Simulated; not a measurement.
# O3PbTi, PBE with spin-orbit coupling: a self-consistent calculation at fixed positions

Program: an electronic-structure code (development build), plane waves with its own PAW datasets. The cell is strained, with displaced atoms. It was generated, and needn't be a real material.

## Input

Lengths are in Å, energies in eV and positions fractional. Keys for the starting density, mixing and convergence are left out.

```yaml
crystal:
  lattice:
    - [3.95387242, 0.01761858, -0.02479912]
    - [0.01761858, 3.93459283, 0.12964852]
    - [-0.02626589, 0.13731671, 4.36346392]
  atoms:
    - { symbol: O, position: [0.51312471, 0.00354885, 0.63541755] }
    - { symbol: O, position: [0.97185696, 0.46891203, 0.6252929] }
    - { symbol: O, position: [0.52869776, 0.51512714, 0.13668834] }
    - { symbol: Pb, position: [0.99242428, 0.98837845, 0.00799603] }
    - { symbol: Ti, position: [0.48661582, 0.48795196, 0.55584263] }
kpoints:
  mp_grid: { grid: [5, 5, 4], shift: [0.0, 0.0, 0.5] }
magnetization:
  noncollinear: true
  spin_orbit: true
scf:
  occupations: { method: fermi_dirac }
hamiltonian:
  pseudopotentials: { kind: paw_fr }
  xc: pbe
basis:
  ecutwfc: 420
```

## Result

- Free energy: -16150.6405 eV per cell, -3230.1281 eV per atom (its zero depends on the PAW datasets)
- Energy extrapolated to zero smearing: -16150.6405 eV per cell
- Valence electrons: 44
- k-points at the start of the run: 50
- Spin: spinor wavefunctions, with every site's spin moment under 0.01 μB

Electrons near each atom are the smooth valence density's integral over a sphere (radii in Å: O 0.95, Pb 1.40, Ti 1.40). The spheres may overlap, only waves up to 11 Å⁻¹ are summed, and the values aren't ionic charges.

| Atom | Electrons |
|---|---|
| O 1 | 5.68 |
| O 2 | 5.68 |
| O 3 | 5.63 |
| Pb 4 | 11.82 |
| Ti 5 | 11.74 |

Long-wave Fourier components of the smooth valence density, as the integral over the cell of the density times exp(-iG·r), in electrons:

| h k l | d, Å | Re | Im |
|---|---|---|---|
| 0 0 1 | 4.356 | -2.30 | 6.25 |
| 1 0 0 | 3.954 | -4.29 | 1.99 |
| 0 1 0 | 3.928 | -4.21 | -0.60 |
| 0 1 1 | 3.016 | 12.7 | 2.87 |
| 1 0 -1 | 2.946 | 10.9 | 0.30 |
| 1 0 1 | 2.909 | 10.7 | 0.88 |
| 0 1 -1 | 2.828 | 9.53 | 1.14 |
| 1 1 0 | 2.800 | 9.39 | -0.38 |
| 1 -1 0 | 2.773 | 9.27 | -0.20 |
| 1 -1 -1 | 2.400 | 8.22 | 6.05 |
| 1 1 1 | 2.396 | 7.11 | -6.54 |
| 1 1 -1 | 2.317 | 7.52 | 5.98 |
| 1 -1 1 | 2.284 | 6.77 | -6.85 |
| 0 0 2 | 2.178 | 8.00 | -14.0 |

This state isn't known to be the ground state.
